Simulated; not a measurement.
# YCuO2, BLYP +U with spin-orbit coupling: a self-consistent calculation at fixed positions

Program: an electronic-structure code (development build), plane waves with its own PAW datasets. The cell is a known structure type with other elements put in, at an estimated volume. It was generated, and needn't be a real material.

## Input

Lengths are in Å, energies in eV and positions fractional. Keys for the starting density, mixing and convergence are left out.

```yaml
crystal:
  lattice:
    - [3.90362, 0.0, 0.0]
    - [0.0, 3.90362, 0.0]
    - [0.0, 0.0, 3.216454]
  atoms:
    - { symbol: "Y", position: [0.5, 0.5, 0.5] }
    - { symbol: Cu, position: [0.0, 0.0, 0.0], spin: 1, spin_axis: [-0.92646, 0.34461, -0.15138] }
    - { symbol: O, position: [0.0, 0.5, 0.0] }
    - { symbol: O, position: [0.5, 0.0, 0.0] }
kpoints:
  mp_grid: { grid: [5, 5, 6], shift: [0.0, 0.0, 0.5] }
magnetization:
  noncollinear: true
  spin_orbit: true
scf:
  occupations: { method: cold, width: 0.0135 }
hamiltonian:
  pseudopotentials: { kind: paw_fr }
  xc: blyp
  hubbard:
    projectors: all-electron-ortho-atomic
    sites: [{ species: Cu, l: d, u_eff: 3.79 }]
basis:
  ecutwfc: 420
```

## Result

- Free energy: -11637.8325 eV per cell, -2909.4581 eV per atom (its zero depends on the PAW datasets)
- Energy extrapolated to zero smearing: -11637.8325 eV per cell
- Valence electrons: 42
- k-points at the start of the run: 75
- Spin: spinor wavefunctions
- Total spin moment of the cell: about (0.0, 0.0, 0.0) μB

Electrons near each atom are the smooth valence density's integral over a sphere (radii in Å: Y 1.40, Cu 1.40, O 0.95). The spheres may overlap, only waves up to 11 Å⁻¹ are summed, and the values aren't ionic charges. The spin moments are the program's own, under a smooth weight round each atom that overlaps its neighbours', so an atom can show some of a neighbour's spin and they needn't add up to the total.

| Atom | Electrons | Spin moment (x, y, z), μB |
|---|---|---|
| Y 1 | 8.89 | 0.00, 0.01, -0.01 |
| Cu 2 | 19.31 | 0.00, 0.00, 0.00 |
| O 3 | 5.73 | 0.00, 0.00, 0.00 |
| O 4 | 5.73 | 0.00, 0.00, 0.00 |

Eigenvalues of the Hubbard occupation matrices (spin and orbital together):

- Cu 2 3d: 0.91 0.91 0.95 0.95 0.99 0.99 0.99 0.99 0.99 0.99

Long-wave Fourier components of the smooth valence density, as the integral over the cell of the density times exp(-iG·r), in electrons:

| h k l | d, Å | Re | Im |
|---|---|---|---|
| 0 1 0 | 3.904 | 9.34 | 0.00 |
| 1 0 0 | 3.904 | 9.34 | 0.00 |
| 0 0 1 | 3.216 | 18.8 | 0.00 |
| 1 1 0 | 2.760 | 10.3 | 0.00 |
| 1 -1 0 | 2.760 | 10.3 | 0.00 |
| 0 1 1 | 2.482 | 17.3 | 0.00 |
| 0 1 -1 | 2.482 | 17.3 | 0.00 |
| 1 0 1 | 2.482 | 17.3 | 0.00 |
| 1 0 -1 | 2.482 | 17.3 | 0.00 |
| 1 1 1 | 2.095 | 2.30 | 0.00 |
| 1 1 -1 | 2.095 | 2.30 | 0.00 |
| 1 -1 1 | 2.095 | 2.30 | 0.00 |
| 1 -1 -1 | 2.095 | 2.30 | 0.00 |
| 0 2 0 | 1.952 | 19.9 | 0.00 |

This state isn't known to be the ground state.
